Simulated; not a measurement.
# In2F6, LDA: a self-consistent calculation at fixed positions

Program: an electronic-structure code (development build), plane waves with its own PAW datasets. The cell is a known structure type with other elements put in, then strained and with its atoms displaced. It was generated, and needn't be a real material.

## Input

Lengths are in Å, energies in eV and positions fractional. Keys for the starting density, mixing and convergence are left out.

```yaml
crystal:
  lattice:
    - [5.193872, 0.141944, 0.084231]
    - [-2.474009, 4.470716, -0.128797]
    - [-2.485085, 1.3587, 4.31104]
  atoms:
    - { symbol: In, position: [0.003152, 0.001076, 0.003586] }
    - { symbol: In, position: [0.496222, 0.505097, 0.48788] }
    - { symbol: F, position: [0.682564, 0.745728, 0.757671] }
    - { symbol: F, position: [0.25814, 0.177871, 0.749078] }
    - { symbol: F, position: [0.829325, 0.323267, 0.755072] }
    - { symbol: F, position: [0.331955, 0.245593, 0.255283] }
    - { symbol: F, position: [0.759274, 0.820482, 0.24559] }
    - { symbol: F, position: [0.199124, 0.686011, 0.271617] }
kpoints:
  mp_grid: { grid: [4, 4, 4], shift: [0.5, 0.0, 0.0] }
magnetization:
  spin_polarized: false
scf:
  occupations: { method: gaussian, width: 0.1956 }
  lower_state_search: "off"
hamiltonian:
  pseudopotentials: { kind: paw }
  xc: lda
basis:
  ecutwfc: 420
```

## Result

- Free energy: -15676.6745 eV per cell, -1959.5843 eV per atom (its zero depends on the PAW datasets)
- Energy extrapolated to zero smearing: -15676.6745 eV per cell
- Valence electrons: 68
- k-points at the start of the run: 32
- Spin: not polarised

Electrons near each atom are the smooth valence density's integral over a sphere (radii in Å: In 1.40, F 0.96). The spheres may overlap, only waves up to 11 Å⁻¹ are summed, and the values aren't ionic charges.

| Atom | Electrons |
|---|---|
| In 1 | 12.99 |
| In 2 | 13.07 |
| F 3 | 6.86 |
| F 4 | 6.82 |
| F 5 | 6.82 |
| F 6 | 6.89 |
| F 7 | 6.86 |
| F 8 | 6.88 |

Long-wave Fourier components of the smooth valence density, as its integral over the cell times exp(-iG·r), in electrons:

| h k l | d, Å | Re | Im |
|---|---|---|---|
| 0 0 1 | 4.378 | -0.40 | -0.84 |
| 1 0 0 | 4.366 | -0.66 | -0.59 |
| 0 1 0 | 4.339 | 0.21 | 0.41 |
| 1 -1 -1 | 4.112 | 0.87 | 0.50 |
| 1 0 -1 | 3.757 | 27.0 | 0.32 |
| 1 -1 0 | 3.738 | 27.0 | -0.34 |
| 0 1 1 | 3.664 | 27.2 | -0.73 |
| 0 1 -1 | 2.711 | 5.61 | -0.34 |
| 1 0 1 | 2.688 | 5.21 | 2.48 |
| 1 1 0 | 2.677 | 2.02 | -0.42 |
| 2 -1 -1 | 2.593 | 0.96 | 1.29 |
| 1 -1 -2 | 2.572 | 5.07 | 1.41 |
| 1 -2 -1 | 2.551 | 1.38 | -0.29 |
| 1 -1 1 | 2.304 | 0.69 | -0.80 |

This state isn't known to be the ground state.
